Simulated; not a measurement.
# SiTmRh3, r2SCAN: a self-consistent calculation at fixed positions

Program: an electronic-structure code (development build), plane waves with its own PAW datasets. The cell is a known structure type with other elements put in, then strained and with its atoms displaced. It was generated, and needn't be a real material.

## Input

Lengths are in Å, energies in eV and positions fractional. Keys for the starting density, mixing and convergence are left out.

```yaml
crystal:
  lattice:
    - [4.519837, 0.03161, -0.02976]
    - [0.03161, 4.341216, -0.010694]
    - [-0.02976, -0.010694, 4.414861]
  atoms:
    - { symbol: Si, position: [0.509649, 0.475683, 0.500518] }
    - { symbol: Tm, position: [0.984491, 0.023999, 0.024454] }
    - { symbol: Rh, position: [0.030795, 0.490394, 0.46062] }
    - { symbol: Rh, position: [0.49985, 0.025937, 0.457554] }
    - { symbol: Rh, position: [0.461002, 0.490085, 0.978104] }
kpoints:
  mp_grid: { grid: [4, 4, 4], shift: [0.0, 0.0, 0.5] }
magnetization:
  spin_polarized: false
scf:
  occupations: { method: fermi_dirac }
  lower_state_search: standard
hamiltonian:
  pseudopotentials: { kind: paw }
  xc: r2scan
basis:
  ecutwfc: 500
```

## Result

- Free energy: -32808.6569 eV per cell, -6561.7314 eV per atom (its zero depends on the PAW datasets)
- Energy extrapolated to zero smearing: -32808.4495 eV per cell
- Valence electrons: 78
- k-points at the start of the run: 32
- Spin: not polarised

Electrons near each atom are the smooth valence density's integral over a sphere (radii in Å: Si 1.40, Tm 1.40, Rh 1.40). The spheres may overlap, only waves up to 11 Å⁻¹ are summed, and the values aren't ionic charges.

| Atom | Electrons |
|---|---|
| Si 1 | 5.46 |
| Tm 2 | 20.79 |
| Rh 3 | 16.46 |
| Rh 4 | 16.60 |
| Rh 5 | 16.49 |

Long-wave Fourier components of the smooth valence density, as its integral over the cell times exp(-iG·r), in electrons:

| h k l | d, Å | Re | Im |
|---|---|---|---|
| 1 0 0 | 4.519 | 2.90 | -4.05 |
| 0 0 1 | 4.415 | 3.46 | -7.94 |
| 0 1 0 | 4.341 | 2.61 | -7.06 |
| 1 0 -1 | 3.179 | 6.47 | 4.68 |
| 1 1 0 | 3.153 | 5.88 | 6.02 |
| 1 0 1 | 3.137 | 6.58 | -2.84 |
| 1 -1 0 | 3.109 | 5.94 | 6.64 |
| 0 1 -1 | 3.103 | 6.99 | 3.72 |
| 0 1 1 | 3.088 | 5.12 | -4.59 |
| 1 1 -1 | 2.581 | 39.8 | -4.52 |
| 1 1 1 | 2.550 | 39.8 | 2.90 |
| 1 -1 -1 | 2.549 | 38.8 | 0.73 |
| 1 -1 1 | 2.535 | 39.5 | 8.13 |
| 2 0 0 | 2.260 | 35.3 | 3.18 |

This state isn't known to be the ground state.
